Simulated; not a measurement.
# Si2Fe4V2, PBE: a self-consistent calculation at fixed positions

Program: an electronic-structure code (development build), plane waves with its own PAW datasets. The cell is disordered. It was generated, and needn't be a real material.

## Input

Lengths are in Å, energies in eV and positions fractional. Keys for the starting density, mixing and convergence are left out.

```yaml
crystal:
  lattice:
    - [4.567853, -0.587267, -0.805034]
    - [0.817083, 4.186815, -0.011179]
    - [0.142759, 0.093852, 4.957072]
  atoms:
    - { symbol: Si, position: [0.830968, 0.819374, 0.559292] }
    - { symbol: Si, position: [0.681987, 0.909904, 0.924276] }
    - { symbol: Fe, position: [0.527437, 0.484973, 0.388699] }
    - { symbol: Fe, position: [0.076412, 0.370675, 0.494218] }
    - { symbol: Fe, position: [0.821072, 0.370062, 0.059624] }
    - { symbol: Fe, position: [0.296633, 0.826559, 0.663242] }
    - { symbol: V, position: [0.108746, 0.820406, 0.189705] }
    - { symbol: V, position: [0.310365, 0.280052, 0.958997] }
kpoints:
  mp_grid: { grid: [4, 4, 4], shift: [0.5, 0.5, 0.5] }
magnetization:
  spin_polarized: false
scf:
  occupations: { method: fermi_dirac }
  lower_state_search: "off"
hamiltonian:
  pseudopotentials: { kind: paw }
  xc: pbe
basis:
  ecutwfc: 420
```

## Result

- Free energy: -25014.2431 eV per cell, -3126.7804 eV per atom (its zero depends on the PAW datasets)
- Energy extrapolated to zero smearing: -25014.0662 eV per cell
- Valence electrons: 98
- k-points at the start of the run: 32
- Spin: not polarised

Electrons near each atom are the smooth valence density's integral over a sphere (radii in Å: Si 1.40, Fe 1.40, V 1.40). The spheres may overlap, only waves up to 11 Å⁻¹ are summed, and the values aren't ionic charges.

| Atom | Electrons |
|---|---|
| Si 1 | 4.31 |
| Si 2 | 4.54 |
| Fe 3 | 16.23 |
| Fe 4 | 16.37 |
| Fe 5 | 16.37 |
| Fe 6 | 16.58 |
| V 7 | 12.80 |
| V 8 | 12.66 |

Long-wave Fourier components of the smooth valence density, as the integral over the cell of the density times exp(-iG·r), in electrons:

| h k l | d, Å | Re | Im |
|---|---|---|---|
| 0 0 1 | 4.904 | -4.52 | -7.88 |
| 1 0 0 | 4.614 | 5.10 | -17.0 |
| 0 1 0 | 4.255 | -20.3 | -6.49 |
| 1 0 -1 | 3.640 | -7.94 | 15.7 |
| 0 1 1 | 3.265 | 2.74 | 2.50 |
| 1 1 0 | 3.240 | 12.1 | -13.9 |
| 0 1 -1 | 3.165 | 11.6 | -22.4 |
| 1 0 1 | 3.137 | 14.0 | 5.16 |
| 1 -1 0 | 3.027 | -6.87 | -6.34 |
| 1 1 -1 | 2.809 | -6.09 | 14.3 |
| 1 -1 -1 | 2.725 | 4.82 | -5.67 |
| 1 1 1 | 2.609 | 1.47 | -5.96 |
| 0 0 2 | 2.452 | 16.0 | -6.40 |
| 1 -1 1 | 2.448 | -9.79 | -20.2 |

This state isn't known to be the ground state. Spin polarisation was switched off, and a magnetic state may lie much lower.
